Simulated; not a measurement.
# LaRbF2EuS, r2SCAN: a self-consistent calculation at fixed positions

Program: an electronic-structure code (development build), plane waves with its own PAW datasets. The cell is a stack of two films. It was generated, and needn't be a real material.

## Input

Lengths are in Å, energies in eV and positions fractional. Keys for the starting density, mixing and convergence are left out.

```yaml
crystal:
  lattice:
    - [4.072355, -0.014719, 0.016383]
    - [-2.02343, -3.496016, 0.041194]
    - [0.041794, -0.145474, 10.197036]
  atoms:
    - { symbol: La, position: [0.24976, 0.879504, 0.187971] }
    - { symbol: Rb, position: [0.913048, 0.205035, 0.500688] }
    - { symbol: F, position: [0.585412, 0.545475, 0.294581] }
    - { symbol: F, position: [0.90231, 0.195249, 0.096517] }
    - { symbol: Eu, position: [0.277767, 0.337525, 0.887157] }
    - { symbol: S, position: [0.938752, 0.657558, 0.710139] }
kpoints:
  mp_grid: { grid: [5, 5, 2], shift: [0.0, 0.5, 0.5] }
magnetization:
  spin_polarized: true
scf:
  occupations: { method: fermi_dirac }
hamiltonian:
  pseudopotentials: { kind: paw }
  xc: r2scan
basis:
  ecutwfc: 500
```

## Result

- Free energy: -20856.5186 eV per cell, -3476.0864 eV per atom (its zero depends on the PAW datasets)
- Energy extrapolated to zero smearing: -20856.4829 eV per cell
- Valence electrons: 57
- k-points at the start of the run: 25
- Spin: collinear
- Total spin moment of the cell: about 8.9 μB

Electrons near each atom are the smooth valence density's integral over a sphere (radii in Å: La 1.40, Rb 1.40, F 0.96, Eu 1.40, S 1.32). The spheres may overlap, only waves up to 11 Å⁻¹ are summed, and the values aren't ionic charges. The spin moments are the program's own, from other spheres that don't overlap.

| Atom | Electrons | Spin moment, μB |
|---|---|---|
| La 1 | 8.23 | 0.31 |
| Rb 2 | 7.52 | 0.02 |
| F 3 | 6.73 | 0.04 |
| F 4 | 6.75 | 0.07 |
| Eu 5 | 14.81 | 6.74 |
| S 6 | 5.36 | -0.04 |

Long-wave Fourier components of the smooth valence density, as its integral over the cell times exp(-iG·r), in electrons:

| h k l | d, Å | Re | Im |
|---|---|---|---|
| 0 0 1 | 10.194 | 9.97 | -3.61 |
| 0 0 2 | 5.097 | -3.96 | 3.10 |
| 1 0 0 | 3.531 | 5.26 | -5.79 |
| 1 -1 0 | 3.510 | 8.98 | 5.86 |
| 0 1 0 | 3.502 | -6.27 | -11.6 |
| 0 0 3 | 3.398 | -9.57 | 6.77 |
| 1 0 1 | 3.359 | 4.95 | -6.92 |
| 0 1 1 | 3.341 | 4.16 | -10.9 |
| 1 -1 -1 | 3.326 | 5.78 | -1.51 |
| 1 0 -1 | 3.315 | -6.94 | -14.4 |
| 1 -1 1 | 3.311 | 3.92 | 7.02 |
| 0 1 -1 | 3.284 | -5.41 | -2.49 |
| 1 0 2 | 2.932 | 15.2 | -8.10 |
| 0 1 2 | 2.925 | 9.98 | -22.7 |

This state isn't known to be the ground state.
